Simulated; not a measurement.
# Ni4ScZn, r2SCAN +U: a self-consistent calculation at fixed positions

Program: an electronic-structure code (development build), plane waves with its own PAW datasets. The cell is a known structure type with other elements put in, then strained and with its atoms displaced. It was generated, and needn't be a real material.

## Input

Lengths are in Å, energies in eV and positions fractional. Keys for the starting density, mixing and convergence are left out.

```yaml
crystal:
  lattice:
    - [-0.06879, 3.107182, 3.194819]
    - [3.365253, -0.240701, 3.36673]
    - [3.374519, 3.288359, -0.249966]
  atoms:
    - { symbol: Ni, position: [0.593927, 0.620064, 0.651006] }
    - { symbol: Ni, position: [0.126576, 0.634953, 0.611846] }
    - { symbol: Ni, position: [0.639176, 0.583692, 0.144203] }
    - { symbol: Ni, position: [0.616711, 0.123941, 0.593296] }
    - { symbol: Sc, position: [0.987507, 6.3e-05, 0.983254] }
    - { symbol: Zn, position: [0.271401, 0.214846, 0.296715] }
kpoints:
  mp_grid: { grid: [5, 5, 5], shift: [0.5, 0.5, 0.5] }
magnetization:
  spin_polarized: false
scf:
  occupations: { method: cold, width: 0.0383 }
  lower_state_search: "off"
hamiltonian:
  pseudopotentials: { kind: paw }
  xc: r2scan
  hubbard:
    projectors: all-electron-ortho-atomic
    sites: [{ species: Ni, l: d, u_eff: 5.88 }]
basis:
  ecutwfc: 500
```

## Result

- Free energy: -28838.6443 eV per cell, -4806.4407 eV per atom (its zero depends on the PAW datasets)
- Energy extrapolated to zero smearing: -28838.6440 eV per cell
- Valence electrons: 95
- k-points at the start of the run: 63
- Spin: not polarised

Electrons near each atom are the smooth valence density's integral over a sphere (radii in Å: Ni 1.38, Sc 1.40, Zn 1.40). The spheres may overlap, only waves up to 11 Å⁻¹ are summed, and the values aren't ionic charges.

| Atom | Electrons |
|---|---|
| Ni 1 | 18.16 |
| Ni 2 | 18.15 |
| Ni 3 | 17.97 |
| Ni 4 | 18.09 |
| Sc 5 | 9.54 |
| Zn 6 | 11.42 |

Eigenvalues of the Hubbard occupation matrices (for one spin):

- Ni 1 3d: 0.85 0.88 0.93 0.94 0.94
- Ni 2 3d: 0.86 0.89 0.93 0.94 0.94
- Ni 3 3d: 0.88 0.90 0.92 0.93 0.94
- Ni 4 3d: 0.88 0.90 0.92 0.93 0.94

Long-wave Fourier components of the smooth valence density, as its integral over the cell times exp(-iG·r), in electrons:

| h k l | d, Å | Re | Im |
|---|---|---|---|
| 0 0 1 | 4.062 | -19.1 | 10.4 |
| 0 1 0 | 4.050 | -13.9 | 9.57 |
| 1 0 0 | 3.778 | -16.7 | 10.5 |
| 1 1 1 | 3.677 | -9.02 | -13.0 |
| 0 1 1 | 3.403 | -8.76 | 1.08 |
| 1 1 0 | 3.385 | 3.82 | 0.29 |
| 1 0 1 | 3.298 | 4.54 | 5.06 |
| 0 1 -1 | 2.526 | 12.6 | 1.54 |
| 1 0 -1 | 2.430 | 11.5 | 4.27 |
| 1 -1 0 | 2.392 | 11.0 | -5.50 |
| 1 2 1 | 2.371 | 12.0 | -0.26 |
| 1 1 2 | 2.345 | 9.80 | 6.33 |
| 2 1 1 | 2.227 | 10.8 | -1.00 |
| 1 1 -1 | 2.123 | 19.6 | -25.1 |

This state isn't known to be the ground state.
